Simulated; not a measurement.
# Cr4V2C4, r2SCAN: a self-consistent calculation at fixed positions

Program: an electronic-structure code (development build), plane waves with its own PAW datasets. The cell matches entry 1530865 of the Crystallography Open Database, at 1.045 times its volume per atom.

## Input

Lengths are in Å, energies in eV and positions fractional. Keys for the starting density, mixing and convergence are left out.

```yaml
crystal:
  lattice:
    - [2.896437, 0.0, 0.0]
    - [1.448218, -4.711023, 0.0]
    - [0.0, 0.0, -7.103069]
  atoms:
    - { symbol: Cr, position: [0.142, 0.716, 0.931] }
    - { symbol: Cr, position: [0.858, 0.284, 0.431] }
    - { symbol: Cr, position: [0.858, 0.284, 0.069] }
    - { symbol: Cr, position: [0.142, 0.716, 0.569] }
    - { symbol: V, position: [0.406, 0.188, 0.75] }
    - { symbol: V, position: [0.594, 0.812, 0.25] }
    - { symbol: C, position: [0.755, 0.49, 0.75] }
    - { symbol: C, position: [0.245, 0.51, 0.25] }
    - { symbol: C, position: [0.5, 0.0, 0.0] }
    - { symbol: C, position: [0.5, 0.0, 0.5] }
kpoints:
  mp_grid: { grid: [6, 4, 3], shift: [0.5, 0.0, 0.0] }
magnetization:
  spin_polarized: false
scf:
  occupations: { method: cold, width: 0.0139 }
  lower_state_search: "off"
hamiltonian:
  pseudopotentials: { kind: paw }
  xc: r2scan
basis:
  ecutwfc: 500
```

## Result

- Free energy: -20372.4922 eV per cell, -2037.2492 eV per atom (its zero depends on the PAW datasets)
- Energy extrapolated to zero smearing: -20372.4922 eV per cell
- Valence electrons: 98
- k-points at the start of the run: 24
- Spin: not polarised

Electrons near each atom are the smooth valence density's integral over a sphere (radii in Å: Cr 1.40, V 1.40, C 1.06). The spheres may overlap, only waves up to 11 Å⁻¹ are summed, and the values aren't ionic charges.

| Atom | Electrons |
|---|---|
| Cr 1 | 13.99 |
| Cr 2 | 13.99 |
| Cr 3 | 13.99 |
| Cr 4 | 13.99 |
| V 5 | 13.10 |
| V 6 | 13.10 |
| C 7 | 3.88 |
| C 8 | 3.88 |
| C 9 | 4.17 |
| C 10 | 4.17 |

Long-wave Fourier components of the smooth valence density, as its integral over the cell times exp(-iG·r), in electrons:

| h k l | d, Å | Re | Im |
|---|---|---|---|
| 0 1 0 | 4.711 | -1.76 | 0.00 |
| 0 1 1 | 3.926 | 0.68 | 0.00 |
| 0 1 -1 | 3.926 | -0.68 | 0.00 |
| 0 0 2 | 3.551 | 8.22 | 0.00 |
| 0 1 2 | 2.836 | -2.17 | 0.00 |
| 0 1 -2 | 2.836 | -2.17 | 0.00 |
| 1 0 0 | 2.769 | 5.02 | 0.00 |
| 1 1 0 | 2.769 | 5.02 | 0.00 |
| 1 0 1 | 2.580 | 15.3 | 0.00 |
| 1 0 -1 | 2.580 | -15.3 | 0.00 |
| 1 1 1 | 2.580 | -15.3 | 0.00 |
| 1 1 -1 | 2.580 | 15.3 | 0.00 |
| 0 2 0 | 2.356 | -31.1 | 0.00 |
| 0 2 1 | 2.236 | 13.6 | 0.00 |

This state isn't known to be the ground state.
